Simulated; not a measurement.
# Fe2Br2O2, r2SCAN0: a self-consistent calculation at fixed positions

Program: an electronic-structure code (development build), plane waves with its own PAW datasets. The cell is a known structure type with other elements put in, then strained and with its atoms displaced. It was generated, and needn't be a real material.

## Input

Lengths are in Å, energies in eV and positions fractional. Keys for the starting density, mixing and convergence are left out.

```yaml
crystal:
  lattice:
    - [3.900145, 0.003514, -0.027117]
    - [0.007168, 7.951446, -0.041642]
    - [-0.023863, -0.017963, 3.467773]
  atoms:
    - { symbol: Fe, position: [0.997155, 0.107222, 0.587924], spin: 4.0 }
    - { symbol: Fe, position: [0.507259, 0.901886, 0.02237], spin: 4.0 }
    - { symbol: Br, position: [0.985383, 0.285585, 0.000314] }
    - { symbol: Br, position: [0.491346, 0.706625, 0.511652] }
    - { symbol: O, position: [0.000674, 0.909958, 0.974411] }
    - { symbol: O, position: [0.495106, 0.061961, 0.530621] }
kpoints:
  mp_grid: { grid: [5, 3, 5], shift: [0, 0, 0] }
magnetization:
  spin_polarized: true
scf:
  occupations: { method: fermi_dirac, width: 0.0722 }
hamiltonian:
  pseudopotentials: { kind: paw }
  xc: r2scan0
basis:
  ecutwfc: 500
```

## Result

- Free energy: -15689.4989 eV per cell, -2614.9165 eV per atom (its zero depends on the PAW datasets)
- Energy extrapolated to zero smearing: -15689.4989 eV per cell
- Valence electrons: 58
- k-points at the start of the run: 38
- Spin: collinear
- Total spin moment of the cell: about 10.0 μB

Electrons near each atom are the smooth valence density's integral over a sphere (radii in Å: Fe 1.40, Br 1.40, O 0.95). The spheres may overlap, only waves up to 11 Å⁻¹ are summed, and the values aren't ionic charges. The spin moments are the program's own, from other spheres that don't overlap.

| Atom | Electrons | Spin moment, μB |
|---|---|---|
| Fe 1 | 15.92 | 3.89 |
| Fe 2 | 15.69 | 3.96 |
| Br 3 | 6.55 | 0.15 |
| Br 4 | 6.31 | 0.19 |
| O 5 | 5.75 | 0.46 |
| O 6 | 5.78 | 0.40 |

Long-wave Fourier components of the smooth valence density, as its integral over the cell times exp(-iG·r), in electrons:

| h k l | d, Å | Re | Im |
|---|---|---|---|
| 0 1 0 | 7.951 | 31.1 | 0.24 |
| 0 2 0 | 3.976 | 5.32 | 0.20 |
| 1 0 0 | 3.900 | 0.01 | 0.77 |
| 1 1 0 | 3.504 | -0.31 | -16.5 |
| 1 -1 0 | 3.499 | -0.88 | 17.4 |
| 0 0 1 | 3.467 | 1.64 | 6.66 |
| 0 1 -1 | 3.191 | -3.01 | 5.82 |
| 0 1 1 | 3.166 | 5.90 | 15.5 |
| 1 2 0 | 2.786 | -3.03 | -11.4 |
| 1 -2 0 | 2.782 | -2.02 | 11.4 |
| 0 3 0 | 2.650 | -3.49 | 1.18 |
| 0 2 -1 | 2.627 | -6.52 | 25.3 |
| 1 0 -1 | 2.609 | -6.49 | -5.87 |
| 0 2 1 | 2.600 | 6.85 | 27.8 |

This state isn't known to be the ground state. A hybrid can settle in a wrong state on a partly filled d or f shell, so these values are doubtful.
